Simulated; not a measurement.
# Na2V2F4O4, a composed functional: a self-consistent calculation at fixed positions

Program: an electronic-structure code (development build), plane waves with its own PAW datasets. The cell is strained, with displaced atoms. It was generated, and needn't be a real material.

## Input

Lengths are in Å, energies in eV and positions fractional. Keys for the starting density, mixing and convergence are left out.

```yaml
crystal:
  lattice:
    - [6.28583324, 0.01474114, -0.02936037]
    - [0.00827015, 3.54014884, 0.04893149]
    - [-2.49048386, 0.0865343, 6.67005495]
  atoms:
    - { symbol: Na, position: [0.63701595, 0.73799137, 0.2091261] }
    - { symbol: Na, position: [0.3681263, 0.24958596, 0.79174858] }
    - { symbol: V, position: [0.13632022, 0.26130434, 0.21298489] }
    - { symbol: V, position: [0.8594265, 0.75600122, 0.78558517] }
    - { symbol: F, position: [0.61701688, 0.73588966, 0.8812346] }
    - { symbol: F, position: [0.37744287, 0.23430515, 0.10627891] }
    - { symbol: F, position: [0.13724723, 0.72404292, 0.76298239] }
    - { symbol: F, position: [0.85985835, 0.22464327, 0.2353607] }
    - { symbol: O, position: [0.90651401, 0.22639604, 0.86042913] }
    - { symbol: O, position: [0.09505285, 0.73792126, 0.13825486] }
    - { symbol: O, position: [0.70436846, 0.7345192, 0.54550377] }
    - { symbol: O, position: [0.28928399, 0.24704864, 0.44169148] }
kpoints:
  mp_grid: { grid: [3, 5, 3], shift: [0.5, 0.5, 0.0] }
magnetization:
  spin_polarized: false
scf:
  occupations: { method: fermi_dirac }
  lower_state_search: "off"
hamiltonian:
  pseudopotentials: { kind: paw }
  xc: { exchange: r2scan, correlation: pbesol }
basis:
  ecutwfc: 500
```

## Result

- Free energy: -14358.8750 eV per cell, -1196.5729 eV per atom (its zero depends on the PAW datasets)
- Energy extrapolated to zero smearing: -14358.8750 eV per cell
- Valence electrons: 96
- k-points at the start of the run: 23
- Spin: not polarised

Electrons near each atom are the smooth valence density's integral over a sphere (radii in Å: Na 1.40, V 1.40, F 0.96, O 0.95). The spheres may overlap, only waves up to 11 Å⁻¹ are summed, and the values aren't ionic charges.

| Atom | Electrons |
|---|---|
| Na 1 | 8.43 |
| Na 2 | 8.44 |
| V 3 | 14.60 |
| V 4 | 14.29 |
| F 5 | 6.79 |
| F 6 | 6.78 |
| F 7 | 6.79 |
| F 8 | 6.80 |
| O 9 | 5.80 |
| O 10 | 5.80 |
| O 11 | 5.68 |
| O 12 | 5.77 |

Long-wave Fourier components of the smooth valence density, as its integral over the cell times exp(-iG·r), in electrons:

| h k l | d, Å | Re | Im |
|---|---|---|---|
| 0 0 1 | 6.656 | 17.3 | 0.01 |
| 1 0 0 | 5.878 | 8.77 | 0.17 |
| 1 0 -1 | 5.472 | 11.2 | 0.09 |
| 1 0 1 | 3.790 | -4.90 | -0.97 |
| 0 1 0 | 3.539 | -0.81 | 0.01 |
| 1 0 -2 | 3.471 | -7.67 | -0.01 |
| 0 0 2 | 3.328 | -31.2 | 0.52 |
| 0 1 1 | 3.161 | -17.0 | -0.94 |
| 2 0 -1 | 3.129 | 24.8 | -0.26 |
| 0 1 -1 | 3.090 | 17.6 | -0.09 |
| 1 1 0 | 3.051 | -24.8 | 0.83 |
| 1 -1 0 | 3.013 | 25.6 | 1.24 |
| 1 -1 -1 | 2.985 | -14.7 | 0.00 |
| 1 1 -1 | 2.959 | 15.2 | 0.36 |

This state isn't known to be the ground state.
